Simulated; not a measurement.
# Sc2Cu2, PBE: a self-consistent calculation at fixed positions

Program: an electronic-structure code (development build), plane waves with its own PAW datasets. The cell is strained, with displaced atoms. It was generated, and needn't be a real material.

## Input

Lengths are in Å, energies in eV and positions fractional. Keys for the starting density, mixing and convergence are left out.

```yaml
crystal:
  lattice:
    - [3.274772, -0.000816, -3.203379]
    - [-0.052131, 3.337859, -0.051314]
    - [3.173715, -0.103445, 3.102322]
  atoms:
    - { symbol: Sc, position: [0.997413, 0.490121, 0.505493] }
    - { symbol: Sc, position: [0.485215, 0.492078, 0.019987] }
    - { symbol: Cu, position: [0.984588, 0.991944, 0.992366] }
    - { symbol: Cu, position: [0.515127, 0.993481, 0.484876] }
kpoints:
  mp_grid: { grid: [4, 5, 4], shift: [0.0, 0.5, 0.5] }
magnetization:
  spin_polarized: false
scf:
  occupations: { method: fermi_dirac }
  lower_state_search: "off"
hamiltonian:
  pseudopotentials: { kind: paw }
  xc: pbe
basis:
  ecutwfc: 420
```

## Result

- Free energy: -17522.9715 eV per cell, -4380.7429 eV per atom (its zero depends on the PAW datasets)
- Energy extrapolated to zero smearing: -17522.9085 eV per cell
- Valence electrons: 60
- k-points at the start of the run: 40
- Spin: not polarised

Electrons near each atom are the smooth valence density's integral over a sphere (radii in Å: Sc 1.40, Cu 1.40). The spheres may overlap, only waves up to 11 Å⁻¹ are summed, and the values aren't ionic charges.

| Atom | Electrons |
|---|---|
| Sc 1 | 9.57 |
| Sc 2 | 9.59 |
| Cu 3 | 18.58 |
| Cu 4 | 18.59 |

Long-wave Fourier components of the smooth valence density, as its integral over the cell times exp(-iG·r), in electrons:

| h k l | d, Å | Re | Im |
|---|---|---|---|
| 1 0 0 | 4.580 | 0.03 | 2.59 |
| 0 0 1 | 4.434 | 0.00 | -1.54 |
| 0 1 0 | 3.335 | 16.8 | 0.63 |
| 1 0 1 | 3.222 | 16.6 | 2.53 |
| 1 0 -1 | 3.151 | 16.6 | -3.87 |
| 0 1 -1 | 2.725 | 0.08 | 0.34 |
| 1 1 0 | 2.697 | -0.17 | 3.12 |
| 1 -1 0 | 2.696 | 0.12 | 3.00 |
| 0 1 1 | 2.609 | 0.07 | 0.06 |
| 1 -1 1 | 2.356 | 35.3 | -0.13 |
| 1 1 -1 | 2.328 | 34.6 | 1.22 |
| 2 0 0 | 2.290 | 34.1 | 1.09 |
| 1 1 1 | 2.280 | 34.2 | 3.23 |
| 1 -1 -1 | 2.254 | 33.8 | -2.12 |

This state isn't known to be the ground state.
